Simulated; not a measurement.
# CdRbF6, r2SCAN: a self-consistent calculation at fixed positions

Program: an electronic-structure code (development build), plane waves with its own PAW datasets. The cell is a known structure type with other elements put in, then strained and with its atoms displaced. It was generated, and needn't be a real material.

## Input

Lengths are in Å, energies in eV and positions fractional. Keys for the starting density, mixing and convergence are left out.

```yaml
crystal:
  lattice:
    - [3.74917, 2.150386, 2.695484]
    - [-3.66956, 2.226303, 2.514479]
    - [0.105551, -4.278467, 2.521819]
  atoms:
    - { symbol: Cd, position: [0.016485, 0.002576, 0.990451] }
    - { symbol: Rb, position: [0.505323, 0.504088, 0.502974] }
    - { symbol: F, position: [0.707286, 0.798444, 0.106248] }
    - { symbol: F, position: [0.101536, 0.716705, 0.775659] }
    - { symbol: F, position: [0.780739, 0.099995, 0.716128] }
    - { symbol: F, position: [0.272885, 0.196162, 0.893097] }
    - { symbol: F, position: [0.892108, 0.268512, 0.207283] }
    - { symbol: F, position: [0.198909, 0.904729, 0.321616] }
kpoints:
  mp_grid: { grid: [4, 4, 4], shift: [0.0, 0.5, 0.5] }
magnetization:
  spin_polarized: false
scf:
  occupations: { method: fermi_dirac }
  lower_state_search: "off"
hamiltonian:
  pseudopotentials: { kind: paw }
  xc: r2scan
basis:
  ecutwfc: 500
```

## Result

- Free energy: -16396.9352 eV per cell, -2049.6169 eV per atom (its zero depends on the PAW datasets)
- Energy extrapolated to zero smearing: -16396.8540 eV per cell
- Valence electrons: 71
- k-points at the start of the run: 32
- Spin: not polarised

Electrons near each atom are the smooth valence density's integral over a sphere (radii in Å: Cd 1.40, Rb 1.40, F 0.96). The spheres may overlap, only waves up to 11 Å⁻¹ are summed, and the values aren't ionic charges.

| Atom | Electrons |
|---|---|
| Cd 1 | 20.98 |
| Rb 2 | 7.45 |
| F 3 | 6.64 |
| F 4 | 6.76 |
| F 5 | 6.70 |
| F 6 | 6.82 |
| F 7 | 6.73 |
| F 8 | 6.66 |

Long-wave Fourier components of the smooth valence density, as its integral over the cell times exp(-iG·r), in electrons:

| h k l | d, Å | Re | Im |
|---|---|---|---|
| 1 0 0 | 5.053 | 20.9 | -1.19 |
| 0 1 0 | 4.898 | 22.7 | -0.24 |
| 0 0 1 | 4.894 | 18.7 | 1.73 |
| 0 1 -1 | 3.760 | 17.4 | -2.29 |
| 1 -1 0 | 3.705 | 17.4 | -0.94 |
| 1 0 -1 | 3.691 | 15.3 | -1.01 |
| 1 0 1 | 3.362 | 21.2 | 0.76 |
| 1 1 0 | 3.354 | 21.5 | -2.07 |
| 0 1 1 | 3.225 | 19.6 | -0.97 |
| 1 -1 1 | 3.023 | 16.8 | 0.73 |
| 1 1 -1 | 3.010 | 13.8 | -2.13 |
| 1 -1 -1 | 2.890 | 14.3 | 1.02 |
| 1 1 1 | 2.574 | -14.5 | -1.32 |
| 2 0 0 | 2.526 | -0.36 | -4.71 |

This state isn't known to be the ground state.
